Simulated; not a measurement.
# Br2O2Be2, LDA +U: a self-consistent calculation at fixed positions

Program: an electronic-structure code (development build), plane waves with its own PAW datasets. The cell is a known structure type with other elements put in, then strained and with its atoms displaced. It was generated, and needn't be a real material.

## Input

Lengths are in Å, energies in eV and positions fractional. Keys for the starting density, mixing and convergence are left out.

```yaml
crystal:
  lattice:
    - [3.563595, -0.001863, 0.012628]
    - [-0.001863, 3.566288, -0.009268]
    - [0.021405, -0.015709, 6.03294]
  atoms:
    - { symbol: Br, position: [0.987573, 0.520639, 0.627037] }
    - { symbol: Br, position: [0.480962, 0.018575, 0.384819] }
    - { symbol: O, position: [0.990434, 0.011372, 0.984247] }
    - { symbol: O, position: [0.469441, 0.561566, 0.99409] }
    - { symbol: Be, position: [0.957747, 0.530218, 0.197042] }
    - { symbol: Be, position: [0.551787, 0.987527, 0.801898] }
kpoints:
  mp_grid: { grid: [5, 5, 3], shift: [0.5, 0.5, 0.5] }
magnetization:
  spin_polarized: false
scf:
  occupations: { method: fermi_dirac, width: 0.0103 }
  lower_state_search: "off"
hamiltonian:
  pseudopotentials: { kind: paw }
  xc: lda
  hubbard:
    projectors: all-electron-ortho-atomic
    sites: [{ species: Br, l: p, u_eff: 2.08 }]
basis:
  ecutwfc: 420
```

## Result

- Free energy: -6669.0192 eV per cell, -1111.5032 eV per atom (its zero depends on the PAW datasets)
- Energy extrapolated to zero smearing: -6669.0176 eV per cell
- Valence electrons: 30
- k-points at the start of the run: 38
- Spin: not polarised

Electrons near each atom are the smooth valence density's integral over a sphere (radii in Å: Br 1.40, O 0.95, Be 1.31). The spheres may overlap, only waves up to 11 Å⁻¹ are summed, and the values aren't ionic charges.

| Atom | Electrons |
|---|---|
| Br 1 | 6.18 |
| Br 2 | 6.17 |
| O 3 | 5.40 |
| O 4 | 5.39 |
| Be 5 | 1.32 |
| Be 6 | 1.67 |

Eigenvalues of the Hubbard occupation matrices (for one spin):

- Br 1 4p: 0.85 0.90 0.91
- Br 2 4p: 0.87 0.91 0.92

Long-wave Fourier components of the smooth valence density, as its integral over the cell times exp(-iG·r), in electrons:

| h k l | d, Å | Re | Im |
|---|---|---|---|
| 0 0 1 | 6.033 | 3.94 | 1.08 |
| 0 1 0 | 3.566 | 0.40 | 1.72 |
| 1 0 0 | 3.563 | 0.08 | -0.37 |
| 1 0 1 | 3.078 | -0.27 | 3.28 |
| 0 1 -1 | 3.077 | 0.69 | 4.46 |
| 0 1 1 | 3.063 | -0.35 | -1.66 |
| 1 0 -1 | 3.059 | 0.64 | -4.03 |
| 0 0 2 | 3.016 | 8.45 | 1.18 |
| 1 -1 0 | 2.522 | 3.01 | 1.81 |
| 1 1 0 | 2.519 | 3.42 | -0.66 |
| 1 -1 1 | 2.334 | 8.30 | 3.28 |
| 1 1 1 | 2.326 | 9.07 | -0.39 |
| 1 1 -1 | 2.324 | 9.14 | -1.14 |
| 1 -1 -1 | 2.320 | 8.81 | 2.55 |

This state isn't known to be the ground state.
